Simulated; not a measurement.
# Be2Li2P2, PBE: a self-consistent calculation at fixed positions

Program: an electronic-structure code (development build), plane waves with its own PAW datasets. The cell is strained, with displaced atoms. It was generated, and needn't be a real material.

## Input

Lengths are in Å, energies in eV and positions fractional. Keys for the starting density, mixing and convergence are left out.

```yaml
crystal:
  lattice:
    - [3.607311, -0.02544, 0.046095]
    - [-0.02544, 3.621256, -0.029553]
    - [0.076872, -0.049285, 6.153121]
  atoms:
    - { symbol: Be, position: [0.989425, 0.067246, 0.997134] }
    - { symbol: Be, position: [0.490741, 0.482669, 0.977097] }
    - { symbol: Li, position: [0.522084, 0.039283, 0.699785] }
    - { symbol: Li, position: [0.953076, 0.588567, 0.323772] }
    - { symbol: P, position: [0.534928, 0.060855, 0.215922] }
    - { symbol: P, position: [0.054298, 0.468352, 0.788639] }
kpoints:
  mp_grid: { grid: [5, 5, 3], shift: [0.5, 0.0, 0.0] }
magnetization:
  spin_polarized: false
scf:
  occupations: { method: fermi_dirac }
  lower_state_search: "off"
hamiltonian:
  pseudopotentials: { kind: paw }
  xc: pbe
basis:
  ecutwfc: 420
```

## Result

- Free energy: -2108.7729 eV per cell, -351.4621 eV per atom (its zero depends on the PAW datasets)
- Energy extrapolated to zero smearing: -2108.7729 eV per cell
- Valence electrons: 20
- k-points at the start of the run: 38
- Spin: not polarised

Electrons near each atom are the smooth valence density's integral over a sphere (radii in Å: Be 1.31, Li 1.40, P 1.39). The spheres may overlap, only waves up to 11 Å⁻¹ are summed, and the values aren't ionic charges.

| Atom | Electrons |
|---|---|
| Be 1 | 2.43 |
| Be 2 | 2.39 |
| Li 3 | 2.91 |
| Li 4 | 2.77 |
| P 5 | 4.71 |
| P 6 | 4.91 |

Long-wave Fourier components of the smooth valence density, as the integral over the cell of the density times exp(-iG·r), in electrons:

| h k l | d, Å | Re | Im |
|---|---|---|---|
| 0 0 1 | 6.151 | 2.88 | 0.33 |
| 0 1 0 | 3.621 | 0.03 | -1.44 |
| 1 0 0 | 3.606 | -0.14 | 0.57 |
| 1 0 1 | 3.146 | 1.24 | -0.04 |
| 0 1 -1 | 3.142 | -1.03 | -0.23 |
| 0 1 1 | 3.099 | 1.08 | -1.54 |
| 1 0 -1 | 3.078 | -1.55 | -0.59 |
| 0 0 2 | 3.075 | -4.98 | 0.70 |
| 1 -1 0 | 2.573 | -4.35 | -0.80 |
| 1 1 0 | 2.538 | -4.62 | 1.86 |
| 1 -1 1 | 2.399 | -0.53 | 0.42 |
| 1 0 2 | 2.370 | 0.47 | 2.50 |
| 0 1 -2 | 2.363 | 0.50 | 2.94 |
| 1 1 1 | 2.351 | 1.37 | -0.40 |

This state isn't known to be the ground state.
